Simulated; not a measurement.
# S2, PBE: a self-consistent calculation at fixed positions

Program: an electronic-structure code (development build), plane waves with its own PAW datasets. The system is an isolated atom, molecule or cluster in a periodic box.

## Input

Lengths are in Å, energies in eV and positions fractional. Keys for the starting density, mixing and convergence are left out.

```yaml
crystal:
  lattice:
    - [9.521073, 0.0, 0.0]
    - [0.0, 11.002887, 0.0]
    - [0.0, 0.0, 8.647015]
  atoms:
    - { symbol: S, position: [0.703842, 0.178125, 0.288392] }
    - { symbol: S, position: [0.594155, 0.998426, 0.247419] }
kpoints:
  mp_grid: { grid: [1, 1, 1], shift: [0.0, 0.0, 0.0] }
magnetization:
  spin_polarized: false
scf:
  occupations: { method: fermi_dirac }
  lower_state_search: "off"
hamiltonian:
  pseudopotentials: { kind: paw }
  xc: pbe
basis:
  ecutwfc: 420
```

## Result

- Free energy: -1801.5918 eV per cell, -900.7959 eV per atom (its zero depends on the PAW datasets)
- Energy extrapolated to zero smearing: -1801.4532 eV per cell
- Valence electrons: 12
- k-points at the start of the run: 1
- Spin: not polarised

Electrons near each atom are the smooth valence density's integral over a sphere (radii in Å: S 1.32). The spheres may overlap, only waves up to 11 Å⁻¹ are summed, and the values aren't ionic charges.

| Atom | Electrons |
|---|---|
| S 1 | 4.89 |
| S 2 | 4.89 |

Long-wave Fourier components of the smooth valence density, as its integral over the cell times exp(-iG·r), in electrons:

| h k l | d, Å | Re | Im |
|---|---|---|---|
| 0 1 0 | 11.003 | 8.10 | -5.02 |
| 1 0 0 | 9.521 | -6.12 | 8.31 |
| 0 0 1 | 8.647 | -1.19 | -10.6 |
| 1 1 0 | 7.200 | -0.51 | 6.39 |
| 1 -1 0 | 7.200 | -9.25 | 3.71 |
| 0 1 1 | 6.799 | -4.82 | -6.12 |
| 0 1 -1 | 6.799 | 3.90 | 8.24 |
| 1 0 1 | 6.401 | 7.59 | 4.37 |
| 1 0 -1 | 6.401 | -7.02 | -6.50 |
| 1 1 1 | 5.533 | 4.78 | -0.16 |
| 1 1 -1 | 5.533 | -6.48 | -1.26 |
| 1 -1 1 | 5.533 | 4.32 | 8.02 |
| 1 -1 -1 | 5.533 | -2.29 | -8.31 |
| 0 2 0 | 5.501 | 1.80 | -3.62 |

This state isn't known to be the ground state.
